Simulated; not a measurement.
# Ge4Ca2Mn3, r2SCAN: a self-consistent calculation at fixed positions

Program: an electronic-structure code (development build), plane waves with its own PAW datasets. The cell is a crystal's, with a point defect. It was generated, and needn't be a real material.

## Input

Lengths are in Å, energies in eV and positions fractional. Keys for the starting density, mixing and convergence are left out.

```yaml
crystal:
  lattice:
    - [-2.112724, 2.080552, 5.423697]
    - [4.220187, 0.004052, -0.003617]
    - [0.008104, 8.366211, -0.013943]
  atoms:
    - { symbol: Ge, position: [0.803133, 0.37764, 0.299109] }
    - { symbol: Ge, position: [0.786106, 0.458214, 0.819615] }
    - { symbol: Ge, position: [0.199443, 0.536214, 0.203217] }
    - { symbol: Ge, position: [0.207511, 0.629564, 0.672874] }
    - { symbol: Ca, position: [0.012749, 0.042896, 0.031272] }
    - { symbol: Ca, position: [0.964109, 0.01538, 0.490864] }
    - { symbol: Mn, position: [0.471923, 0.193874, 0.629471] }
    - { symbol: Mn, position: [0.507659, 0.289177, 0.09023] }
    - { symbol: Mn, position: [0.41938, 0.665554, 0.875576] }
kpoints:
  mp_grid: { grid: [4, 5, 3], shift: [0.5, 0.5, 0.5] }
magnetization:
  spin_polarized: false
scf:
  occupations: { method: fermi_dirac, width: 0.0267 }
  lower_state_search: "off"
hamiltonian:
  pseudopotentials: { kind: paw }
  xc: r2scan
basis:
  ecutwfc: 500
```

## Result

- Free energy: -32561.2766 eV per cell, -3617.9196 eV per atom (its zero depends on the PAW datasets)
- Energy extrapolated to zero smearing: -32561.2616 eV per cell
- Valence electrons: 121
- k-points at the start of the run: 30
- Spin: not polarised

Electrons near each atom are the smooth valence density's integral over a sphere (radii in Å: Ge 1.40, Ca 1.40, Mn 1.40). The spheres may overlap, only waves up to 11 Å⁻¹ are summed, and the values aren't ionic charges.

| Atom | Electrons |
|---|---|
| Ge 1 | 13.20 |
| Ge 2 | 13.14 |
| Ge 3 | 13.35 |
| Ge 4 | 13.18 |
| Ca 5 | 8.53 |
| Ca 6 | 8.42 |
| Mn 7 | 14.19 |
| Mn 8 | 14.36 |
| Mn 9 | 14.34 |

Long-wave Fourier components of the smooth valence density, as its integral over the cell times exp(-iG·r), in electrons:

| h k l | d, Å | Re | Im |
|---|---|---|---|
| 0 0 1 | 7.815 | 11.4 | 8.75 |
| 1 0 1 | 5.463 | -4.70 | -15.9 |
| 1 0 0 | 5.425 | -8.31 | -6.94 |
| 1 -1 0 | 3.935 | -16.9 | -8.08 |
| 0 1 0 | 3.931 | -28.7 | -15.0 |
| 0 0 2 | 3.907 | -14.1 | -12.9 |
| 1 0 2 | 3.899 | -25.8 | 10.5 |
| 1 0 -1 | 3.858 | -15.1 | 12.1 |
| 0 1 1 | 3.713 | -26.2 | 2.30 |
| 1 -1 1 | 3.710 | 10.1 | 0.71 |
| 1 -1 -1 | 3.348 | 4.31 | 5.69 |
| 0 1 -1 | 3.340 | 3.24 | 1.70 |
| 0 1 2 | 2.974 | 16.8 | -12.7 |
| 1 -1 2 | 2.968 | 17.9 | -1.40 |

This state isn't known to be the ground state.
